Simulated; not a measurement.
# Si2O6Na4, PBE: a self-consistent calculation at fixed positions

Program: an electronic-structure code (development build), plane waves with its own PAW datasets. The cell is a crystal's, with a point defect. It was generated, and needn't be a real material.

## Input

Lengths are in Å, energies in eV and positions fractional. Keys for the starting density, mixing and convergence are left out.

```yaml
crystal:
  lattice:
    - [-0.000565, 6.008456, 0.010947]
    - [5.212882, -3.004717, -0.009584]
    - [0.003792, -0.008746, -4.82094]
  atoms:
    - { symbol: Si, position: [0.152817, 0.980855, 0.431593] }
    - { symbol: O, position: [0.835587, 0.988882, 0.958164] }
    - { symbol: O, position: [0.435275, 0.259071, 0.481644] }
    - { symbol: O, position: [0.579865, 0.728518, 0.989505] }
    - { symbol: O, position: [0.166506, 0.74048, 0.494062] }
    - { symbol: Si, position: [0.839226, 0.260875, 0.007489] }
    - { symbol: Na, position: [0.517294, 0.324083, 0.012429] }
    - { symbol: Na, position: [0.507456, 0.665161, 0.485249] }
    - { symbol: Na, position: [0.180078, 0.668531, 0.999465] }
    - { symbol: Na, position: [0.845078, 0.341134, 0.493197] }
    - { symbol: O, position: [0.076183, 0.002772, 0.085901] }
    - { symbol: O, position: [0.934401, 0.998079, 0.601333] }
kpoints:
  mp_grid: { grid: [4, 4, 4], shift: [0.0, 0.5, 0.0] }
magnetization:
  spin_polarized: false
scf:
  occupations: { method: fermi_dirac }
  lower_state_search: "off"
hamiltonian:
  pseudopotentials: { kind: paw }
  xc: pbe
basis:
  ecutwfc: 420
```

## Result

- Free energy: -10614.1727 eV per cell, -884.5144 eV per atom (its zero depends on the PAW datasets)
- Energy extrapolated to zero smearing: -10614.0900 eV per cell
- Valence electrons: 80
- k-points at the start of the run: 32
- Spin: not polarised

Electrons near each atom are the smooth valence density's integral over a sphere (radii in Å: Si 1.40, O 0.95, Na 1.40). The spheres may overlap, only waves up to 11 Å⁻¹ are summed, and the values aren't ionic charges.

| Atom | Electrons |
|---|---|
| Si 1 | 7.29 |
| O 2 | 5.75 |
| O 3 | 5.74 |
| O 4 | 5.55 |
| O 5 | 5.89 |
| Si 6 | 4.22 |
| Na 7 | 8.71 |
| Na 8 | 8.44 |
| Na 9 | 8.63 |
| Na 10 | 8.70 |
| O 11 | 5.74 |
| O 12 | 5.82 |

Long-wave Fourier components of the smooth valence density, as the integral over the cell of the density times exp(-iG·r), in electrons:

| h k l | d, Å | Re | Im |
|---|---|---|---|
| 0 1 0 | 5.213 | 1.47 | 3.47 |
| 1 -1 0 | 5.206 | 3.99 | 0.01 |
| 1 0 0 | 5.205 | 0.31 | 0.63 |
| 0 0 1 | 4.821 | -0.17 | -1.31 |
| 1 -1 -1 | 3.544 | 8.70 | -0.37 |
| 0 1 1 | 3.542 | 2.73 | 4.78 |
| 1 0 -1 | 3.541 | 3.19 | -2.49 |
| 0 1 -1 | 3.537 | 4.88 | 1.09 |
| 1 0 1 | 3.533 | -4.74 | 1.31 |
| 1 -1 1 | 3.530 | -0.28 | 1.21 |
| 1 -2 0 | 3.008 | 30.8 | 3.30 |
| 1 1 0 | 3.008 | 25.4 | 3.71 |
| 2 -1 0 | 3.004 | -20.7 | 7.47 |
| 0 2 0 | 2.606 | -13.1 | -0.55 |

This state isn't known to be the ground state.
